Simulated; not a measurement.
# GeRbCl3, PBE: a self-consistent calculation at fixed positions

Program: an electronic-structure code (development build), plane waves with its own PAW datasets. The cell is a known structure type with other elements put in, at an estimated volume. It was generated, and needn't be a real material.

## Input

Lengths are in Å, energies in eV and positions fractional. Keys for the starting density, mixing and convergence are left out.

```yaml
crystal:
  lattice:
    - [5.484863, 0.0, 0.0]
    - [0.0, 5.484863, 0.0]
    - [0.0, 0.0, 5.484863]
  atoms:
    - { symbol: Ge, position: [0.0, 0.0, 0.0] }
    - { symbol: Rb, position: [0.5, 0.5, 0.5] }
    - { symbol: Cl, position: [0.5, 0.0, 0.0] }
    - { symbol: Cl, position: [0.0, 0.5, 0.0] }
    - { symbol: Cl, position: [0.0, 0.0, 0.5] }
kpoints:
  mp_grid: { grid: [4, 4, 4], shift: [0.0, 0.0, 0.0] }
magnetization:
  spin_polarized: false
scf:
  occupations: { method: gaussian, width: 0.0746 }
  lower_state_search: "off"
hamiltonian:
  pseudopotentials: { kind: paw }
  xc: pbe
basis:
  ecutwfc: 420
```

## Result

- Free energy: -10807.1872 eV per cell, -2161.4374 eV per atom (its zero depends on the PAW datasets)
- Energy extrapolated to zero smearing: -10807.1872 eV per cell
- Valence electrons: 44
- k-points at the start of the run: 10
- Spin: not polarised

Electrons near each atom are the smooth valence density's integral over a sphere (radii in Å: Ge 1.40, Rb 1.40, Cl 1.28). The spheres may overlap, only waves up to 11 Å⁻¹ are summed, and the values aren't ionic charges.

| Atom | Electrons |
|---|---|
| Ge 1 | 12.29 |
| Rb 2 | 7.41 |
| Cl 3 | 6.16 |
| Cl 4 | 6.16 |
| Cl 5 | 6.16 |

Long-wave Fourier components of the smooth valence density, as the integral over the cell of the density times exp(-iG·r), in electrons:

| h k l | d, Å | Re | Im |
|---|---|---|---|
| 0 0 1 | 5.485 | 11.0 | 0.00 |
| 0 1 0 | 5.485 | 11.0 | 0.00 |
| 1 0 0 | 5.485 | 11.0 | 0.00 |
| 0 1 1 | 3.878 | 11.4 | 0.00 |
| 0 1 -1 | 3.878 | 11.4 | 0.00 |
| 1 0 1 | 3.878 | 11.4 | 0.00 |
| 1 0 -1 | 3.878 | 11.4 | 0.00 |
| 1 1 0 | 3.878 | 11.4 | 0.00 |
| 1 -1 0 | 3.878 | 11.4 | 0.00 |
| 1 1 1 | 3.167 | -6.04 | 0.00 |
| 1 1 -1 | 3.167 | -6.04 | 0.00 |
| 1 -1 1 | 3.167 | -6.04 | 0.00 |
| 1 -1 -1 | 3.167 | -6.04 | 0.00 |
| 0 0 2 | 2.742 | 21.9 | 0.00 |

This state isn't known to be the ground state.
